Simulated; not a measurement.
# O2, PBE: a self-consistent calculation at fixed positions

Program: an electronic-structure code (development build), plane waves with its own PAW datasets. The system is an isolated atom, molecule or cluster in a periodic box.

## Input

Lengths are in Å, energies in eV and positions fractional. Keys for the starting density, mixing and convergence are left out.

```yaml
crystal:
  lattice:
    - [9.665464, 0.0, 0.0]
    - [0.0, 9.869835, 0.0]
    - [0.0, 0.0, 8.24753]
  atoms:
    - { symbol: O, position: [0.910213, 0.395832, 0.73403] }
    - { symbol: O, position: [0.85587, 0.254085, 0.770577] }
kpoints:
  mp_grid: { grid: [1, 1, 1], shift: [0.0, 0.0, 0.0] }
magnetization:
  spin_polarized: false
scf:
  occupations: { method: fermi_dirac }
  lower_state_search: "off"
hamiltonian:
  pseudopotentials: { kind: paw }
  xc: pbe
basis:
  ecutwfc: 420
```

## Result

- Free energy: -1127.3559 eV per cell, -563.6779 eV per atom (its zero depends on the PAW datasets)
- Energy extrapolated to zero smearing: -1127.2172 eV per cell
- Valence electrons: 12
- k-points at the start of the run: 1
- Spin: not polarised

Electrons near each atom are the smooth valence density's integral over a sphere (radii in Å: O 0.95). The spheres may overlap, only waves up to 11 Å⁻¹ are summed, and the values aren't ionic charges.

| Atom | Electrons |
|---|---|
| O 1 | 5.24 |
| O 2 | 5.24 |

Long-wave Fourier components of the smooth valence density, as its integral over the cell times exp(-iG·r), in electrons:

| h k l | d, Å | Re | Im |
|---|---|---|---|
| 0 1 0 | 9.870 | -4.74 | -9.32 |
| 1 0 0 | 9.665 | 8.44 | 7.63 |
| 0 0 1 | 8.248 | 0.16 | 11.3 |
| 1 1 0 | 6.906 | 2.38 | -8.81 |
| 1 -1 0 | 6.906 | -10.0 | 3.83 |
| 0 1 1 | 6.329 | 9.20 | -4.86 |
| 0 1 -1 | 6.329 | -8.37 | 4.11 |
| 1 0 1 | 6.274 | -7.23 | 8.24 |
| 1 0 -1 | 6.274 | 7.18 | -7.71 |
| 1 1 1 | 5.295 | 9.02 | 2.30 |
| 1 1 -1 | 5.295 | -7.61 | -2.18 |
| 1 -1 1 | 5.295 | -3.63 | -9.11 |
| 1 -1 -1 | 5.295 | 3.59 | 9.83 |
| 0 2 0 | 4.935 | -3.87 | 5.32 |

This state isn't known to be the ground state.
